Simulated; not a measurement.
# CdV3, a composed functional: a self-consistent calculation at fixed positions

Program: an electronic-structure code (development build), plane waves with its own PAW datasets. The cell matches entry 1524556 of the Crystallography Open Database, at 1.012 times its volume per atom.

## Input

Lengths are in Å, energies in eV and positions fractional. Keys for the starting density, mixing and convergence are left out.

```yaml
crystal:
  lattice:
    - [4.962457, 0.0, 0.0]
    - [0.0, 4.962457, 0.0]
    - [0.0, 0.0, 4.962457]
  atoms:
    - { symbol: Cd, position: [0.0, 0.0, 0.0] }
    - { symbol: V, position: [0.5, 0.0, 0.5] }
    - { symbol: V, position: [0.0, 0.5, 0.5] }
    - { symbol: V, position: [0.5, 0.5, 0.0] }
kpoints:
  mp_grid: { grid: [2, 2, 2], shift: [0, 0, 0] }
magnetization:
  spin_polarized: false
scf:
  occupations: { method: fermi_dirac }
hamiltonian:
  pseudopotentials: { kind: paw }
  xc:
    exchange: pbe
    correlation: pbe
    exx: [{ coeff: 0.197, omega: 0.715 }, { coeff: 0.104 }]
basis:
  ecutwfc: 420
```

## Result

The hybrid ran on the mesh above. Its free energy and density were then corrected to a 4×4×4 mesh, by adding the change that a PBE run showed between the two meshes.

- Free energy: -16981.2943 eV per cell, -4245.3236 eV per atom (its zero depends on the PAW datasets)
- Valence electrons: 59
- k-points at the start of the run: 4
- Spin: not polarised

Electrons near each atom are the smooth valence density's integral over a sphere (radii in Å: Cd 1.40, V 1.40). The spheres may overlap, only waves up to 11 Å⁻¹ are summed, and the values aren't ionic charges.

| Atom | Electrons |
|---|---|
| Cd 1 | 18.53 |
| V 2 | 11.37 |
| V 3 | 11.37 |
| V 4 | 11.37 |

Long-wave Fourier components of the smooth valence density, as its integral over the cell times exp(-iG·r), in electrons:

| h k l | d, Å | Re | Im |
|---|---|---|---|
| 0 0 1 | 4.963 | 6.27 | 0.00 |
| 0 1 0 | 4.963 | 6.27 | 0.00 |
| 1 0 0 | 4.963 | 6.27 | 0.00 |
| 0 1 1 | 3.509 | 5.78 | 0.00 |
| 0 1 -1 | 3.509 | 5.78 | 0.00 |
| 1 0 1 | 3.509 | 5.78 | 0.00 |
| 1 0 -1 | 3.509 | 5.78 | 0.00 |
| 1 1 0 | 3.509 | 5.78 | 0.00 |
| 1 -1 0 | 3.509 | 5.78 | 0.00 |
| 1 1 1 | 2.865 | 36.7 | 0.00 |
| 1 1 -1 | 2.865 | 36.7 | 0.00 |
| 1 -1 1 | 2.865 | 36.7 | 0.00 |
| 1 -1 -1 | 2.865 | 36.7 | 0.00 |
| 0 0 2 | 2.481 | 32.7 | 0.00 |

This state isn't known to be the ground state.
